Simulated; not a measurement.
# B4Lu2, PBE: a self-consistent calculation at fixed positions

Program: an electronic-structure code (development build), plane waves with its own PAW datasets. The cell is strained, with displaced atoms. It was generated, and needn't be a real material.

## Input

Lengths are in Å, energies in eV and positions fractional. Keys for the starting density, mixing and convergence are left out.

```yaml
crystal:
  lattice:
    - [4.879985, 2.980142, -0.018793]
    - [-1.611187, 2.953339, 0.018287]
    - [-0.021179, 0.011894, 3.781945]
  atoms:
    - { symbol: B, position: [0.16648, 0.509623, 0.487499] }
    - { symbol: B, position: [0.662922, 0.985656, 0.506358] }
    - { symbol: B, position: [0.328738, 0.004546, 0.497503] }
    - { symbol: B, position: [0.839244, 0.492486, 0.519351] }
    - { symbol: Lu, position: [0.992932, 0.002569, 0.994903] }
    - { symbol: Lu, position: [0.499545, 0.512777, 0.016414] }
kpoints:
  mp_grid: { grid: [3, 5, 5], shift: [0.5, 0.0, 0.5] }
magnetization:
  spin_polarized: false
scf:
  occupations: { method: cold, width: 0.0368 }
  lower_state_search: "off"
hamiltonian:
  pseudopotentials: { kind: paw }
  xc: pbe
basis:
  ecutwfc: 420
```

## Result

- Free energy: -30092.1567 eV per cell, -5015.3594 eV per atom (its zero depends on the PAW datasets)
- Energy extrapolated to zero smearing: -30092.1564 eV per cell
- Valence electrons: 62
- k-points at the start of the run: 38
- Spin: not polarised

Electrons near each atom are the smooth valence density's integral over a sphere (radii in Å: B 1.15, Lu 1.40). The spheres may overlap, only waves up to 11 Å⁻¹ are summed, and the values aren't ionic charges.

| Atom | Electrons |
|---|---|
| B 1 | 2.92 |
| B 2 | 2.88 |
| B 3 | 2.90 |
| B 4 | 2.90 |
| Lu 5 | 23.08 |
| Lu 6 | 23.07 |

Long-wave Fourier components of the smooth valence density, as the integral over the cell of the density times exp(-iG·r), in electrons:

| h k l | d, Å | Re | Im |
|---|---|---|---|
| 1 0 0 | 5.711 | 0.07 | 0.81 |
| 0 0 1 | 3.782 | 31.2 | -1.25 |
| 0 1 0 | 3.360 | 0.05 | 1.30 |
| 1 0 -1 | 3.163 | 0.40 | -1.61 |
| 1 0 1 | 3.143 | -0.36 | 3.23 |
| 1 1 0 | 2.960 | 31.2 | -0.90 |
| 2 0 0 | 2.856 | 30.7 | 1.56 |
| 1 -1 0 | 2.836 | 30.5 | 2.41 |
| 0 1 1 | 2.526 | 0.27 | 2.94 |
| 0 1 -1 | 2.498 | -0.03 | -1.14 |
| 1 1 1 | 2.338 | 30.5 | -1.72 |
| 1 1 -1 | 2.324 | 30.4 | 0.38 |
| 2 0 -1 | 2.287 | 29.9 | 2.38 |
| 1 -1 -1 | 2.283 | 29.6 | 3.04 |

This state isn't known to be the ground state.
